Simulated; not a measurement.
# OsF, PBE: a self-consistent calculation at fixed positions

Program: an electronic-structure code (development build), plane waves with its own PAW datasets. The cell is a known structure type with other elements put in, then strained and with its atoms displaced. It was generated, and needn't be a real material.

## Input

Lengths are in Å, energies in eV and positions fractional. Keys for the starting density, mixing and convergence are left out.

```yaml
crystal:
  lattice:
    - [0.015418, 2.330669, 2.338568]
    - [2.374182, 0.010322, 2.343664]
    - [2.351705, 2.313287, 0.0328]
  atoms:
    - { symbol: Os, position: [0.015077, 0.001813, 0.002905] }
    - { symbol: F, position: [0.506006, 0.533516, 0.476207] }
kpoints:
  mp_grid: { grid: [7, 7, 7], shift: [0.5, 0.5, 0.0] }
magnetization:
  spin_polarized: false
scf:
  occupations: { method: fermi_dirac }
  lower_state_search: "off"
hamiltonian:
  pseudopotentials: { kind: paw }
  xc: pbe
basis:
  ecutwfc: 420
```

## Result

- Free energy: -12186.6794 eV per cell, -6093.3397 eV per atom (its zero depends on the PAW datasets)
- Energy extrapolated to zero smearing: -12186.6278 eV per cell
- Valence electrons: 23
- k-points at the start of the run: 172
- Spin: not polarised

Electrons near each atom are the smooth valence density's integral over a sphere (radii in Å: Os 1.40, F 0.96). The spheres may overlap, only waves up to 11 Å⁻¹ are summed, and the values aren't ionic charges.

| Atom | Electrons |
|---|---|
| Os 1 | 14.40 |
| F 2 | 6.70 |

Long-wave Fourier components of the smooth valence density, as its integral over the cell times exp(-iG·r), in electrons:

| h k l | d, Å | Re | Im |
|---|---|---|---|
| 1 1 1 | 2.715 | 3.06 | -0.51 |
| 0 1 0 | 2.699 | 3.16 | 0.95 |
| 1 0 0 | 2.692 | 3.00 | -0.57 |
| 0 0 1 | 2.665 | 3.02 | -0.89 |
| 0 1 1 | 2.355 | 11.2 | -0.47 |
| 1 1 0 | 2.324 | 10.9 | -1.79 |
| 1 0 1 | 2.317 | 11.0 | -0.25 |
| 1 2 1 | 1.668 | 6.52 | -1.44 |
| 1 -1 0 | 1.654 | 6.53 | 0.24 |
| 2 1 1 | 1.651 | 6.47 | -1.18 |
| 1 1 2 | 1.649 | 6.51 | -0.34 |
| 1 0 -1 | 1.641 | 6.42 | -0.83 |
| 0 1 -1 | 1.631 | 6.22 | -1.05 |
| 1 2 2 | 1.423 | -0.23 | 0.05 |

This state isn't known to be the ground state.
